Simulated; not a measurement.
# SMg2Eu2Ge2, r2SCAN: a self-consistent calculation at fixed positions

Program: an electronic-structure code (development build), plane waves with its own PAW datasets. The cell is a slab in vacuum. It was generated, and needn't be a real material.

## Input

Lengths are in Å, energies in eV and positions fractional. Keys for the starting density, mixing and convergence are left out.

```yaml
crystal:
  lattice:
    - [4.885968, 0.0, 0.0]
    - [-2.514684, 12.085743, 0.0]
    - [0.0, 0.0, 11.283497]
  atoms:
    - { symbol: S, position: [0.829789, 0.107745, 0.151266] }
    - { symbol: Mg, position: [0.555629, 0.569605, 0.245537] }
    - { symbol: Mg, position: [0.075172, 0.630972, 0.052157] }
    - { symbol: Eu, position: [0.208072, 0.840039, 0.189974] }
    - { symbol: Eu, position: [0.439422, 0.360636, 0.098326] }
    - { symbol: Ge, position: [0.649623, 0.789434, 0.08373] }
    - { symbol: Ge, position: [0.972213, 0.412912, 0.206651] }
kpoints:
  mp_grid: { grid: [4, 2, 1], shift: [0.0, 0.0, 0.0] }
magnetization:
  spin_polarized: false
scf:
  occupations: { method: fermi_dirac }
  lower_state_search: standard
hamiltonian:
  pseudopotentials: { kind: paw }
  xc: r2scan
basis:
  ecutwfc: 500
```

## Result

- Free energy: -30906.1652 eV per cell, -4415.1665 eV per atom (its zero depends on the PAW datasets)
- Energy extrapolated to zero smearing: -30905.9878 eV per cell
- Valence electrons: 88
- k-points at the start of the run: 6
- Spin: not polarised

Electrons near each atom are the smooth valence density's integral over a sphere (radii in Å: S 1.32, Mg 1.40, Eu 1.40, Ge 1.40). The spheres may overlap, only waves up to 11 Å⁻¹ are summed, and the values aren't ionic charges.

| Atom | Electrons |
|---|---|
| S 1 | 4.94 |
| Mg 2 | 8.72 |
| Mg 3 | 8.74 |
| Eu 4 | 14.74 |
| Eu 5 | 14.70 |
| Ge 6 | 12.83 |
| Ge 7 | 12.81 |

Long-wave Fourier components of the smooth valence density, as its integral over the cell times exp(-iG·r), in electrons:

| h k l | d, Å | Re | Im |
|---|---|---|---|
| 0 1 0 | 12.086 | -20.6 | 14.8 |
| 0 0 1 | 11.284 | 47.3 | -61.7 |
| 0 1 1 | 8.248 | -0.62 | 23.7 |
| 0 1 -1 | 8.248 | -17.0 | -5.19 |
| 0 2 0 | 6.043 | -7.74 | 23.1 |
| 0 0 2 | 5.642 | -13.5 | -50.8 |
| 0 2 1 | 5.327 | 7.52 | 12.9 |
| 0 2 -1 | 5.327 | -31.1 | 11.6 |
| 0 1 2 | 5.112 | 10.8 | 8.70 |
| 0 1 -2 | 5.112 | -2.09 | -4.83 |
| 1 -1 0 | 4.795 | -1.25 | 0.51 |
| 1 0 0 | 4.784 | -2.00 | -2.24 |
| 1 -1 1 | 4.413 | 1.72 | 3.64 |
| 1 -1 -1 | 4.413 | 1.80 | -2.51 |

This state isn't known to be the ground state.
